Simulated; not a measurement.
# Sr2S2Cu2F2, a composed functional: a self-consistent calculation at fixed positions

Program: an electronic-structure code (development build), plane waves with its own PAW datasets. The cell matches entry 1528746 of the Crystallography Open Database, at 1.026 times its volume per atom.

## Input

Lengths are in Å, energies in eV and positions fractional. Keys for the starting density, mixing and convergence are left out.

```yaml
crystal:
  lattice:
    - [3.989351, 0.0, 0.0]
    - [0.0, 3.989351, 0.0]
    - [0.0, 0.0, 8.731999]
  atoms:
    - { symbol: Sr, position: [0.25, 0.25, 0.1677] }
    - { symbol: Sr, position: [0.75, 0.75, 0.8323] }
    - { symbol: S, position: [0.25, 0.25, 0.6648] }
    - { symbol: S, position: [0.75, 0.75, 0.3352] }
    - { symbol: Cu, position: [0.25, 0.75, 0.0] }
    - { symbol: Cu, position: [0.75, 0.25, 0.0] }
    - { symbol: F, position: [0.25, 0.75, 0.5] }
    - { symbol: F, position: [0.75, 0.25, 0.5] }
kpoints:
  mp_grid: { grid: [5, 5, 2], shift: [0.0, 0.0, 0.0] }
magnetization:
  spin_polarized: false
scf:
  occupations: { method: gaussian, width: 0.0967 }
  lower_state_search: "off"
hamiltonian:
  pseudopotentials: { kind: paw }
  xc: { exchange: rpbe, correlation: pbe }
total_charge: 1
basis:
  ecutwfc: 420
```

## Result

- Free energy: -23793.8809 eV per cell, -2974.2351 eV per atom (its zero depends on the PAW datasets)
- Energy extrapolated to zero smearing: -23793.8503 eV per cell
- Valence electrons: 83
- k-points at the start of the run: 12
- Spin: not polarised

Electrons near each atom are the smooth valence density's integral over a sphere (radii in Å: Sr 1.40, S 1.32, Cu 1.40, F 0.96). The spheres may overlap, only waves up to 11 Å⁻¹ are summed, and the values aren't ionic charges.

| Atom | Electrons |
|---|---|
| Sr 1 | 8.34 |
| Sr 2 | 8.34 |
| S 3 | 4.80 |
| S 4 | 4.80 |
| Cu 5 | 18.59 |
| Cu 6 | 18.59 |
| F 7 | 6.50 |
| F 8 | 6.50 |

Long-wave Fourier components of the smooth valence density, as its integral over the cell times exp(-iG·r), in electrons:

| h k l | d, Å | Re | Im |
|---|---|---|---|
| 0 0 1 | 8.732 | 26.2 | 0.00 |
| 0 0 2 | 4.366 | 35.0 | 0.00 |
| 0 1 1 | 3.629 | -4.02 | 0.00 |
| 0 1 -1 | 3.629 | 4.02 | 0.00 |
| 1 0 1 | 3.629 | -4.02 | 0.00 |
| 1 0 -1 | 3.629 | 4.02 | 0.00 |
| 0 1 2 | 2.945 | -11.9 | 0.00 |
| 0 1 -2 | 2.945 | 11.9 | 0.00 |
| 1 0 2 | 2.945 | -11.9 | 0.00 |
| 1 0 -2 | 2.945 | 11.9 | 0.00 |
| 0 0 3 | 2.911 | 13.8 | 0.00 |
| 1 1 0 | 2.821 | 25.8 | 0.00 |
| 1 -1 0 | 2.821 | -25.8 | 0.00 |
| 1 1 1 | 2.684 | 15.3 | 0.00 |

This state isn't known to be the ground state.
